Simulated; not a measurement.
# Bi2O9PbNb2, PBE: a self-consistent calculation at fixed positions

Program: an electronic-structure code (development build), plane waves with its own PAW datasets. The cell matches entry 1534180 of the Crystallography Open Database, at 0.983 times its volume per atom.

## Input

Lengths are in Å, energies in eV and positions fractional. Keys for the starting density, mixing and convergence are left out.

```yaml
crystal:
  lattice:
    - [-2.730523, 2.735992, 0.0]
    - [2.730523, 0.0, 12.693054]
    - [2.730523, 2.735992, 0.0]
  atoms:
    - { symbol: Bi, position: [0.202, 0.404, 0.798] }
    - { symbol: Bi, position: [0.798, 0.596, 0.202] }
    - { symbol: O, position: [0.25, 0.5, 0.25] }
    - { symbol: O, position: [0.5, 0.0, 0.5] }
    - { symbol: Pb, position: [0.0, 0.0, 0.0] }
    - { symbol: O, position: [0.088, 0.176, 0.412] }
    - { symbol: O, position: [0.412, 0.824, 0.088] }
    - { symbol: Nb, position: [0.412, 0.824, 0.588] }
    - { symbol: Nb, position: [0.588, 0.176, 0.412] }
    - { symbol: O, position: [0.324, 0.648, 0.676] }
    - { symbol: O, position: [0.676, 0.352, 0.324] }
    - { symbol: O, position: [0.912, 0.824, 0.588] }
    - { symbol: O, position: [0.588, 0.176, 0.912] }
    - { symbol: O, position: [0.75, 0.5, 0.75] }
kpoints:
  mp_grid: { grid: [5, 2, 5], shift: [0.5, 0.0, 0.5] }
magnetization:
  spin_polarized: false
scf:
  occupations: { method: fermi_dirac }
  lower_state_search: "off"
hamiltonian:
  pseudopotentials: { kind: paw }
  xc: pbe
basis:
  ecutwfc: 420
```

## Result

- Free energy: -50913.0512 eV per cell, -3636.6465 eV per atom (its zero depends on the PAW datasets)
- Energy extrapolated to zero smearing: -50913.0415 eV per cell
- Valence electrons: 124
- k-points at the start of the run: 18
- Spin: not polarised

Electrons near each atom are the smooth valence density's integral over a sphere (radii in Å: Bi 1.40, O 0.95, Pb 1.40, Nb 1.40). The spheres may overlap, only waves up to 11 Å⁻¹ are summed, and the values aren't ionic charges.

| Atom | Electrons |
|---|---|
| Bi 1 | 12.64 |
| Bi 2 | 12.64 |
| O 3 | 5.68 |
| O 4 | 5.62 |
| Pb 5 | 11.76 |
| O 6 | 5.79 |
| O 7 | 5.79 |
| Nb 8 | 11.98 |
| Nb 9 | 11.98 |
| O 10 | 5.50 |
| O 11 | 5.50 |
| O 12 | 5.79 |
| O 13 | 5.79 |
| O 14 | 5.68 |

Long-wave Fourier components of the smooth valence density, as its integral over the cell times exp(-iG·r), in electrons:

| h k l | d, Å | Re | Im |
|---|---|---|---|
| 0 1 0 | 12.693 | -1.62 | 0.00 |
| 0 2 0 | 6.346 | 7.88 | 0.00 |
| 0 3 0 | 4.231 | -18.6 | 0.00 |
| 0 0 1 | 3.821 | -8.79 | 0.00 |
| 0 1 1 | 3.821 | -8.79 | 0.00 |
| 1 0 0 | 3.821 | -8.79 | 0.00 |
| 1 -1 0 | 3.821 | -8.79 | 0.00 |
| 0 1 -1 | 3.516 | 0.38 | 0.00 |
| 0 2 1 | 3.516 | 0.38 | 0.00 |
| 1 1 0 | 3.516 | 0.38 | 0.00 |
| 1 -2 0 | 3.516 | 0.38 | 0.00 |
| 0 4 0 | 3.173 | -7.81 | 0.00 |
| 0 2 -1 | 3.075 | 25.1 | 0.00 |
| 0 3 1 | 3.075 | 25.1 | 0.00 |

This state isn't known to be the ground state.
